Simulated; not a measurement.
# LiAl2O6V, PBE: a self-consistent calculation at fixed positions

Program: an electronic-structure code (development build), plane waves with its own PAW datasets. The cell is a known structure type with other elements put in, at an estimated volume. It was generated, and needn't be a real material.

## Input

Lengths are in Å, energies in eV and positions fractional. Keys for the starting density, mixing and convergence are left out.

```yaml
crystal:
  lattice:
    - [4.902213, 0.0, 0.0]
    - [-2.451107, 4.245444, 0.0]
    - [0.0, 0.0, 6.879101]
  atoms:
    - { symbol: Li, position: [0.0, 0.0, 0.0] }
    - { symbol: Al, position: [0.3333, 0.6667, 0.0] }
    - { symbol: Al, position: [0.6667, 0.3333, 0.0] }
    - { symbol: O, position: [0.0, 0.63615, 0.1334] }
    - { symbol: O, position: [0.36385, 0.36385, 0.1334] }
    - { symbol: O, position: [0.63615, 0.0, 0.1334] }
    - { symbol: O, position: [0.36385, 0.0, 0.8666] }
    - { symbol: O, position: [0.63615, 0.63615, 0.8666] }
    - { symbol: O, position: [0.0, 0.36385, 0.8666] }
    - { symbol: V, position: [0.0, 0.0, 0.5] }
kpoints:
  mp_grid: { grid: [4, 4, 3], shift: [0.0, 0.0, 0.0] }
magnetization:
  spin_polarized: true
  magnetic_field: 2.43
scf:
  occupations: { method: fermi_dirac, width: 0.0939 }
hamiltonian:
  pseudopotentials: { kind: paw }
  xc: pbe
basis:
  ecutwfc: 420
```

## Result

- Free energy: -7592.9102 eV per cell, -759.2910 eV per atom (its zero depends on the PAW datasets)
- Energy extrapolated to zero smearing: -7592.8137 eV per cell
- Valence electrons: 58
- k-points at the start of the run: 17
- Spin: collinear
- Total spin moment of the cell: about 0.0 μB

Electrons near each atom are the smooth valence density's integral over a sphere (radii in Å: Li 1.40, Al 1.40, O 0.95, V 1.40). The spheres may overlap, only waves up to 11 Å⁻¹ are summed, and the values aren't ionic charges. The spin moments are the program's own, from other spheres that don't overlap.

| Atom | Electrons | Spin moment, μB |
|---|---|---|
| Li 1 | 3.96 | 0.00 |
| Al 2 | 5.07 | 0.00 |
| Al 3 | 5.07 | 0.00 |
| O 4 | 5.66 | -0.49 |
| O 5 | 5.66 | -0.49 |
| O 6 | 5.66 | -0.49 |
| O 7 | 5.66 | -0.49 |
| O 8 | 5.66 | -0.49 |
| O 9 | 5.66 | -0.49 |
| V 10 | 11.25 | 3.08 |

Long-wave Fourier components of the smooth valence density, as its integral over the cell times exp(-iG·r), in electrons:

| h k l | d, Å | Re | Im |
|---|---|---|---|
| 0 0 1 | 6.879 | 18.6 | 0.00 |
| 0 1 0 | 4.245 | 7.64 | 0.00 |
| 1 0 0 | 4.245 | 7.64 | 0.00 |
| 1 -1 0 | 4.245 | 7.64 | 0.00 |
| 0 1 1 | 3.613 | -10.1 | 0.00 |
| 0 1 -1 | 3.613 | -10.1 | 0.00 |
| 1 0 1 | 3.613 | -10.1 | 0.00 |
| 1 0 -1 | 3.613 | -10.1 | 0.00 |
| 1 -1 1 | 3.613 | -10.1 | 0.00 |
| 1 -1 -1 | 3.613 | -10.1 | 0.00 |
| 0 0 2 | 3.440 | 9.16 | 0.00 |
| 0 1 2 | 2.672 | 9.47 | 0.00 |
| 0 1 -2 | 2.672 | 9.47 | 0.00 |
| 1 0 2 | 2.672 | 9.47 | 0.00 |

This state isn't known to be the ground state.
